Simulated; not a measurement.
# Si6K2H6, r2SCAN: a self-consistent calculation at fixed positions

Program: an electronic-structure code (development build), plane waves with its own PAW datasets. The cell is a known structure type with other elements put in, at an estimated volume. It was generated, and needn't be a real material.

## Input

Lengths are in Å, energies in eV and positions fractional. Keys for the starting density, mixing and convergence are left out.

```yaml
crystal:
  lattice:
    - [0.0, 4.923547, 4.923547]
    - [4.923547, 0.0, 4.923547]
    - [4.923547, 4.923547, 0.0]
  atoms:
    - { symbol: Si, position: [0.8622, 0.1378, 0.1378] }
    - { symbol: Si, position: [0.1378, 0.8622, 0.1378] }
    - { symbol: Si, position: [0.1378, 0.8622, 0.8622] }
    - { symbol: Si, position: [0.8622, 0.1378, 0.8622] }
    - { symbol: Si, position: [0.1378, 0.1378, 0.8622] }
    - { symbol: Si, position: [0.8622, 0.8622, 0.1378] }
    - { symbol: K, position: [0.25, 0.25, 0.25] }
    - { symbol: K, position: [0.75, 0.75, 0.75] }
    - { symbol: H, position: [0.7428, 0.2572, 0.2572] }
    - { symbol: H, position: [0.2572, 0.7428, 0.2572] }
    - { symbol: H, position: [0.2572, 0.7428, 0.7428] }
    - { symbol: H, position: [0.7428, 0.2572, 0.7428] }
    - { symbol: H, position: [0.2572, 0.2572, 0.7428] }
    - { symbol: H, position: [0.7428, 0.7428, 0.2572] }
kpoints:
  mp_grid: { grid: [3, 3, 3], shift: [0.0, 0.0, 0.0] }
magnetization:
  spin_polarized: false
scf:
  occupations: { method: gaussian, width: 0.1296 }
  lower_state_search: "off"
hamiltonian:
  pseudopotentials: { kind: paw }
  xc: r2scan
basis:
  ecutwfc: 500
```

## Result

- Free energy: -6980.4387 eV per cell, -498.6028 eV per atom (its zero depends on the PAW datasets)
- Energy extrapolated to zero smearing: -6980.4000 eV per cell
- Valence electrons: 48
- k-points at the start of the run: 4
- Spin: not polarised

Electrons near each atom are the smooth valence density's integral over a sphere (radii in Å: Si 1.40, K 1.40, H 0.66). The spheres may overlap, only waves up to 11 Å⁻¹ are summed, and the values aren't ionic charges.

| Atom | Electrons |
|---|---|
| Si 1 | 5.83 |
| Si 2 | 5.83 |
| Si 3 | 5.83 |
| Si 4 | 5.83 |
| Si 5 | 5.83 |
| Si 6 | 5.83 |
| K 7 | 7.82 |
| K 8 | 7.82 |
| H 9 | 0.94 |
| H 10 | 0.94 |
| H 11 | 0.94 |
| H 12 | 0.94 |
| H 13 | 0.94 |
| H 14 | 0.94 |

Long-wave Fourier components of the smooth valence density, as its integral over the cell times exp(-iG·r), in electrons:

| h k l | d, Å | Re | Im |
|---|---|---|---|
| 0 0 1 | 5.685 | 11.0 | 0.00 |
| 0 1 0 | 5.685 | 11.0 | 0.00 |
| 1 0 0 | 5.685 | 11.0 | 0.00 |
| 1 1 1 | 5.685 | 11.0 | 0.00 |
| 0 1 1 | 4.923 | -2.34 | 0.00 |
| 1 0 1 | 4.923 | -2.34 | 0.00 |
| 1 1 0 | 4.923 | -2.34 | 0.00 |
| 0 1 -1 | 3.482 | 12.1 | 0.00 |
| 1 0 -1 | 3.482 | 12.1 | 0.00 |
| 1 1 2 | 3.482 | 12.1 | 0.00 |
| 1 2 1 | 3.482 | 12.1 | 0.00 |
| 1 -1 0 | 3.482 | 12.1 | 0.00 |
| 2 1 1 | 3.482 | 12.1 | 0.00 |
| 0 1 2 | 2.969 | 1.28 | 0.00 |

This state isn't known to be the ground state.
